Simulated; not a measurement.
# Cd2S4O10, r2SCAN: a self-consistent calculation at fixed positions

Program: an electronic-structure code (development build), plane waves with its own PAW datasets. The cell is a known structure type with other elements put in, at an estimated volume. It was generated, and needn't be a real material.

## Input

Lengths are in Å, energies in eV and positions fractional. Keys for the starting density, mixing and convergence are left out.

```yaml
crystal:
  lattice:
    - [3.866857, 5.454755, 0.0]
    - [3.866857, -5.454755, 0.0]
    - [2.846564, 0.0, -5.055964]
  atoms:
    - { symbol: Cd, position: [0.58867, 0.41133, 0.75] }
    - { symbol: Cd, position: [0.41133, 0.58867, 0.25] }
    - { symbol: S, position: [0.28494, 0.00388, 0.38141] }
    - { symbol: S, position: [0.99612, 0.71506, 0.11859] }
    - { symbol: S, position: [0.71506, 0.99612, 0.61859] }
    - { symbol: S, position: [0.00388, 0.28494, 0.88141] }
    - { symbol: O, position: [0.4752, 0.9204, 0.2771] }
    - { symbol: O, position: [0.0796, 0.5248, 0.2229] }
    - { symbol: O, position: [0.5248, 0.0796, 0.7229] }
    - { symbol: O, position: [0.9204, 0.4752, 0.7771] }
    - { symbol: O, position: [0.4043, 0.2749, 0.1825] }
    - { symbol: O, position: [0.7251, 0.5957, 0.3175] }
    - { symbol: O, position: [0.5957, 0.7251, 0.8175] }
    - { symbol: O, position: [0.2749, 0.4043, 0.6825] }
    - { symbol: O, position: [0.0865, 0.9135, 0.25] }
    - { symbol: O, position: [0.9135, 0.0865, 0.75] }
kpoints:
  mp_grid: { grid: [3, 3, 4], shift: [0.0, 0.0, 0.0] }
magnetization:
  spin_polarized: false
scf:
  occupations: { method: gaussian, width: 0.0625 }
  lower_state_search: "off"
hamiltonian:
  pseudopotentials: { kind: paw }
  xc: r2scan
basis:
  ecutwfc: 500
```

## Result

- Free energy: -25836.9005 eV per cell, -1614.8063 eV per atom (its zero depends on the PAW datasets)
- Energy extrapolated to zero smearing: -25836.9005 eV per cell
- Valence electrons: 124
- k-points at the start of the run: 14
- Spin: not polarised

Electrons near each atom are the smooth valence density's integral over a sphere (radii in Å: Cd 1.40, S 1.32, O 0.95). The spheres may overlap, only waves up to 11 Å⁻¹ are summed, and the values aren't ionic charges.

| Atom | Electrons |
|---|---|
| Cd 1 | 18.83 |
| Cd 2 | 18.83 |
| S 3 | 6.82 |
| S 4 | 6.82 |
| S 5 | 6.82 |
| S 6 | 6.82 |
| O 7 | 5.80 |
| O 8 | 5.80 |
| O 9 | 5.80 |
| O 10 | 5.80 |
| O 11 | 5.83 |
| O 12 | 5.83 |
| O 13 | 5.83 |
| O 14 | 5.83 |
| O 15 | 5.80 |
| O 16 | 5.80 |

Long-wave Fourier components of the smooth valence density, as its integral over the cell times exp(-iG·r), in electrons:

| h k l | d, Å | Re | Im |
|---|---|---|---|
| 1 0 0 | 5.733 | -25.4 | 0.00 |
| 0 1 0 | 5.733 | -25.4 | 0.00 |
| 1 -1 0 | 5.455 | 11.4 | 0.00 |
| 0 1 1 | 4.954 | 23.3 | 0.00 |
| 1 0 1 | 4.954 | -23.3 | 0.00 |
| 1 -1 -1 | 3.708 | -3.92 | 0.00 |
| 1 -1 1 | 3.708 | 3.92 | 0.00 |
| 1 1 0 | 3.369 | 12.5 | 0.00 |
| 2 -1 0 | 3.200 | -3.69 | 0.00 |
| 1 -2 0 | 3.200 | -3.69 | 0.00 |
| 1 0 -1 | 3.189 | 29.7 | 0.00 |
| 0 1 -1 | 3.189 | -29.7 | 0.00 |
| 2 0 1 | 3.113 | 30.0 | 0.00 |
| 0 2 1 | 3.113 | -30.0 | 0.00 |

This state isn't known to be the ground state.
